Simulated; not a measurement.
# Bi6O12I3SmLu2, PBE: a self-consistent calculation at fixed positions

Program: an electronic-structure code (development build), plane waves with its own PAW datasets. The cell is a stack of two films. It was generated, and needn't be a real material.

## Input

Lengths are in Å, energies in eV and positions fractional. Keys for the starting density, mixing and convergence are left out.

```yaml
crystal:
  lattice:
    - [3.943426, 0.002433, -0.018173]
    - [0.005964, 9.652907, -0.007779]
    - [-0.055595, -0.00971, 12.077524]
  atoms:
    - { symbol: Bi, position: [0.448817, 0.64953, 0.240862] }
    - { symbol: Bi, position: [0.441959, 0.186871, 0.254872] }
    - { symbol: O, position: [0.924512, 0.766187, 0.249082] }
    - { symbol: O, position: [0.44405, 0.773489, 0.083003] }
    - { symbol: O, position: [0.975836, 0.048836, 0.253298] }
    - { symbol: O, position: [0.428196, 0.052163, 0.092022] }
    - { symbol: I, position: [0.997852, 0.414111, 0.081528] }
    - { symbol: Sm, position: [0.939829, 0.916726, 0.09856] }
    - { symbol: Bi, position: [0.831875, 0.265217, 0.605852] }
    - { symbol: Bi, position: [0.874451, 0.240688, 0.936528] }
    - { symbol: Bi, position: [0.847287, 0.731447, 0.572077] }
    - { symbol: Bi, position: [0.790021, 0.727537, 0.920861] }
    - { symbol: I, position: [0.307358, 0.013594, 0.413985] }
    - { symbol: I, position: [0.398279, 0.005269, 0.733672] }
    - { symbol: O, position: [0.312821, 0.354957, 0.589333] }
    - { symbol: O, position: [0.319258, 0.338709, 0.914397] }
    - { symbol: O, position: [0.799336, 0.342778, 0.416786] }
    - { symbol: O, position: [0.820341, 0.357673, 0.751087] }
    - { symbol: O, position: [0.333484, 0.626342, 0.600385] }
    - { symbol: O, position: [0.345456, 0.618621, 0.907235] }
    - { symbol: O, position: [0.846608, 0.624084, 0.442679] }
    - { symbol: O, position: [0.863875, 0.613226, 0.743873] }
    - { symbol: Lu, position: [0.37448, 0.487127, 0.446435] }
    - { symbol: Lu, position: [0.305944, 0.495964, 0.742282] }
kpoints:
  mp_grid: { grid: [5, 2, 2], shift: [0.0, 0.5, 0.0] }
magnetization:
  spin_polarized: false
scf:
  occupations: { method: fermi_dirac }
  lower_state_search: "off"
hamiltonian:
  pseudopotentials: { kind: paw }
  xc: pbe
basis:
  ecutwfc: 420
```

## Result

- Free energy: -141432.5726 eV per cell, -5893.0239 eV per atom (its zero depends on the PAW datasets)
- Energy extrapolated to zero smearing: -141432.1669 eV per cell
- Valence electrons: 279
- k-points at the start of the run: 10
- Spin: not polarised

Electrons near each atom are the smooth valence density's integral over a sphere (radii in Å: Bi 1.40, O 0.95, I 1.40, Sm 1.40, Lu 1.40). The spheres may overlap, only waves up to 11 Å⁻¹ are summed, and the values aren't ionic charges.

| Atom | Electrons |
|---|---|
| Bi 1 | 12.70 |
| Bi 2 | 12.73 |
| O 3 | 5.59 |
| O 4 | 5.61 |
| O 5 | 5.61 |
| O 6 | 5.57 |
| I 7 | 15.27 |
| Sm 8 | 13.83 |
| Bi 9 | 13.02 |
| Bi 10 | 12.95 |
| Bi 11 | 13.09 |
| Bi 12 | 12.77 |
| I 13 | 15.18 |
| I 14 | 15.09 |
| O 15 | 5.80 |
| O 16 | 5.68 |
| O 17 | 5.57 |
| O 18 | 5.75 |
| O 19 | 5.76 |
| O 20 | 5.64 |
| O 21 | 5.80 |
| O 22 | 5.68 |
| Lu 23 | 23.04 |
| Lu 24 | 23.15 |

Long-wave Fourier components of the smooth valence density, as its integral over the cell times exp(-iG·r), in electrons:

| h k l | d, Å | Re | Im |
|---|---|---|---|
| 0 0 1 | 12.077 | -11.7 | 7.89 |
| 0 1 0 | 9.653 | -41.3 | -2.05 |
| 0 1 -1 | 7.546 | 13.7 | 34.7 |
| 0 1 1 | 7.534 | 25.0 | -26.7 |
| 0 0 2 | 6.039 | -0.36 | -8.46 |
| 0 1 -2 | 5.123 | -15.7 | 8.67 |
| 0 1 2 | 5.116 | -4.55 | -10.1 |
| 0 2 0 | 4.826 | 18.6 | -4.84 |
| 0 2 -1 | 4.484 | -17.1 | 8.35 |
| 0 2 1 | 4.479 | -29.5 | 17.4 |
| 0 0 3 | 4.026 | -1.65 | -25.4 |
| 1 0 0 | 3.943 | -10.6 | -21.5 |
| 0 2 -2 | 3.773 | -35.6 | 14.4 |
| 0 2 2 | 3.767 | -0.54 | 31.6 |

This state isn't known to be the ground state.
